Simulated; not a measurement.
# Al2TaO3, PBE: a self-consistent calculation at fixed positions

Program: an electronic-structure code (development build), plane waves with its own PAW datasets. The cell is a known structure type with other elements put in, then strained and with its atoms displaced. It was generated, and needn't be a real material.

## Input

Lengths are in Å, energies in eV and positions fractional. Keys for the starting density, mixing and convergence are left out.

```yaml
crystal:
  lattice:
    - [2.71736, 4.710276, -0.002862]
    - [-2.718854, 4.711138, -0.000403]
    - [-0.001654, -0.001267, 3.656118]
  atoms:
    - { symbol: Al, position: [0.323529, 0.320112, 0.509858] }
    - { symbol: Al, position: [0.648716, 0.681146, 0.529132] }
    - { symbol: Ta, position: [0.003912, 0.994116, 0.997376] }
    - { symbol: O, position: [0.486653, 0.486411, 0.005177] }
    - { symbol: O, position: [0.498699, 0.982452, 0.017969] }
    - { symbol: O, position: [0.000804, 0.484574, 0.013703] }
kpoints:
  mp_grid: { grid: [4, 4, 5], shift: [0.0, 0.0, 0.0] }
magnetization:
  spin_polarized: false
scf:
  occupations: { method: fermi_dirac, width: 0.0846 }
  lower_state_search: "off"
hamiltonian:
  pseudopotentials: { kind: paw }
  xc: pbe
basis:
  ecutwfc: 420
```

## Result

- Free energy: -12704.2413 eV per cell, -2117.3735 eV per atom (its zero depends on the PAW datasets)
- Energy extrapolated to zero smearing: -12704.1842 eV per cell
- Valence electrons: 37
- k-points at the start of the run: 42
- Spin: not polarised

Electrons near each atom are the smooth valence density's integral over a sphere (radii in Å: Al 1.40, Ta 1.40, O 0.95). The spheres may overlap, only waves up to 11 Å⁻¹ are summed, and the values aren't ionic charges.

| Atom | Electrons |
|---|---|
| Al 1 | 1.58 |
| Al 2 | 1.58 |
| Ta 3 | 10.45 |
| O 4 | 5.47 |
| O 5 | 5.50 |
| O 6 | 5.48 |

Long-wave Fourier components of the smooth valence density, as its integral over the cell times exp(-iG·r), in electrons:

| h k l | d, Å | Re | Im |
|---|---|---|---|
| 1 1 0 | 4.711 | 2.52 | -0.24 |
| 0 1 0 | 4.709 | 2.92 | -0.02 |
| 1 0 0 | 4.708 | 2.64 | -0.89 |
| 0 0 1 | 3.656 | 20.8 | -0.80 |
| 1 1 -1 | 2.889 | 1.97 | -0.89 |
| 1 0 -1 | 2.889 | 1.94 | -0.86 |
| 0 1 1 | 2.889 | 1.73 | -0.01 |
| 0 1 -1 | 2.887 | 1.80 | -0.22 |
| 1 1 1 | 2.887 | 1.90 | 0.69 |
| 1 0 1 | 2.886 | 1.86 | -0.22 |
| 1 2 0 | 2.720 | 2.19 | -0.91 |
| 2 1 0 | 2.719 | 2.13 | -0.90 |
| 1 -1 0 | 2.718 | 2.07 | 0.52 |
| 2 2 0 | 2.355 | 15.2 | 2.82 |

This state isn't known to be the ground state.
